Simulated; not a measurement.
# YbAu2Si2, a composed functional: a self-consistent calculation at fixed positions

Program: an electronic-structure code (development build), plane waves with its own PAW datasets. The cell is a crystal's, with a point defect. It was generated, and needn't be a real material.

## Input

Lengths are in Å, energies in eV and positions fractional. Keys for the starting density, mixing and convergence are left out.

```yaml
crystal:
  lattice:
    - [0.03859, 4.158012, 0.017025]
    - [4.223995, 0.03859, 0.040792]
    - [2.081858, 2.077669, -5.113496]
  atoms:
    - { symbol: Yb, position: [0.964346, 0.080388, 0.057883] }
    - { symbol: Au, position: [0.726596, 0.176477, 0.538103] }
    - { symbol: Au, position: [0.206548, 0.822547, 0.52657] }
    - { symbol: Si, position: [0.350738, 0.399971, 0.233827] }
    - { symbol: Si, position: [0.672836, 0.647158, 0.69509] }
kpoints:
  mp_grid: { grid: [5, 5, 4], shift: [0.0, 0.0, 0.0] }
magnetization:
  spin_polarized: false
scf:
  occupations: { method: fermi_dirac, width: 0.023 }
  lower_state_search: standard
hamiltonian:
  pseudopotentials: { kind: paw }
  xc: { exchange: r2scan, correlation: pbe }
basis:
  ecutwfc: 500
```

## Result

- Free energy: -41403.8927 eV per cell, -8280.7785 eV per atom (its zero depends on the PAW datasets)
- Energy extrapolated to zero smearing: -41403.8894 eV per cell
- Valence electrons: 70
- k-points at the start of the run: 51
- Spin: not polarised

Electrons near each atom are the smooth valence density's integral over a sphere (radii in Å: Yb 1.40, Au 1.40, Si 1.40). The spheres may overlap, only waves up to 11 Å⁻¹ are summed, and the values aren't ionic charges.

| Atom | Electrons |
|---|---|
| Yb 1 | 22.07 |
| Au 2 | 18.51 |
| Au 3 | 18.50 |
| Si 4 | 3.53 |
| Si 5 | 4.67 |

Long-wave Fourier components of the smooth valence density, as the integral over the cell of the density times exp(-iG·r), in electrons:

| h k l | d, Å | Re | Im |
|---|---|---|---|
| 0 0 1 | 5.142 | -12.5 | -1.06 |
| 0 1 0 | 3.933 | 26.3 | -8.70 |
| 0 1 1 | 3.880 | -1.60 | -12.2 |
| 1 0 0 | 3.865 | 17.9 | 4.66 |
| 1 0 1 | 3.844 | 12.8 | -3.06 |
| 1 1 1 | 2.990 | -6.71 | -10.1 |
| 1 -1 0 | 2.936 | -5.49 | 6.84 |
| 0 1 -1 | 2.687 | 6.44 | -4.68 |
| 1 0 -1 | 2.655 | 13.3 | 7.80 |
| 0 1 2 | 2.637 | 13.2 | -16.9 |
| 1 0 2 | 2.635 | 16.8 | -7.49 |
| 1 1 0 | 2.607 | 32.5 | -0.05 |
| 0 0 2 | 2.571 | 28.2 | -18.4 |
| 1 1 2 | 2.563 | 26.5 | -16.1 |

This state isn't known to be the ground state.
